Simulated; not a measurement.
# LaAg, r2SCAN: a self-consistent calculation at fixed positions

Program: an electronic-structure code (development build), plane waves with its own PAW datasets. The cell is strained, with displaced atoms. It was generated, and needn't be a real material.

## Input

Lengths are in Å, energies in eV and positions fractional. Keys for the starting density, mixing and convergence are left out.

```yaml
crystal:
  lattice:
    - [3.883512, -0.051335, 0.166104]
    - [-0.051335, 3.7477, -0.104251]
    - [0.166104, -0.104251, 3.890568]
  atoms:
    - { symbol: La, position: [0.470665, 0.609994, 0.53282] }
    - { symbol: Ag, position: [0.970742, 0.063188, 0.989862] }
kpoints:
  mp_grid: { grid: [5, 5, 5], shift: [0.5, 0.0, 0.0] }
magnetization:
  spin_polarized: false
scf:
  occupations: { method: fermi_dirac }
  lower_state_search: "off"
hamiltonian:
  pseudopotentials: { kind: paw }
  xc: r2scan
basis:
  ecutwfc: 500
```

## Result

- Free energy: -13869.0555 eV per cell, -6934.5278 eV per atom (its zero depends on the PAW datasets)
- Energy extrapolated to zero smearing: -13869.0213 eV per cell
- Valence electrons: 30
- k-points at the start of the run: 63
- Spin: not polarised

Electrons near each atom are the smooth valence density's integral over a sphere (radii in Å: La 1.40, Ag 1.40). The spheres may overlap, only waves up to 11 Å⁻¹ are summed, and the values aren't ionic charges.

| Atom | Electrons |
|---|---|
| La 1 | 8.16 |
| Ag 2 | 18.12 |

Long-wave Fourier components of the smooth valence density, as its integral over the cell times exp(-iG·r), in electrons:

| h k l | d, Å | Re | Im |
|---|---|---|---|
| 0 0 1 | 3.876 | 9.21 | 2.12 |
| 1 0 0 | 3.872 | 8.97 | 1.66 |
| 0 1 0 | 3.743 | 9.24 | -2.15 |
| 1 0 1 | 2.862 | 15.4 | 2.91 |
| 0 1 -1 | 2.767 | 13.6 | -6.84 |
| 1 -1 0 | 2.723 | 11.9 | 8.92 |
| 1 1 0 | 2.660 | 13.9 | -3.94 |
| 1 0 -1 | 2.631 | 14.1 | 2.52 |
| 0 1 1 | 2.624 | 12.6 | -6.07 |
| 1 -1 1 | 2.338 | 6.09 | 4.50 |
| 1 1 1 | 2.214 | 7.71 | -0.01 |
| 1 1 -1 | 2.173 | 6.95 | -1.93 |
| 1 -1 -1 | 2.132 | 6.94 | 2.78 |
| 0 0 2 | 1.938 | 8.99 | 0.55 |

This state isn't known to be the ground state.
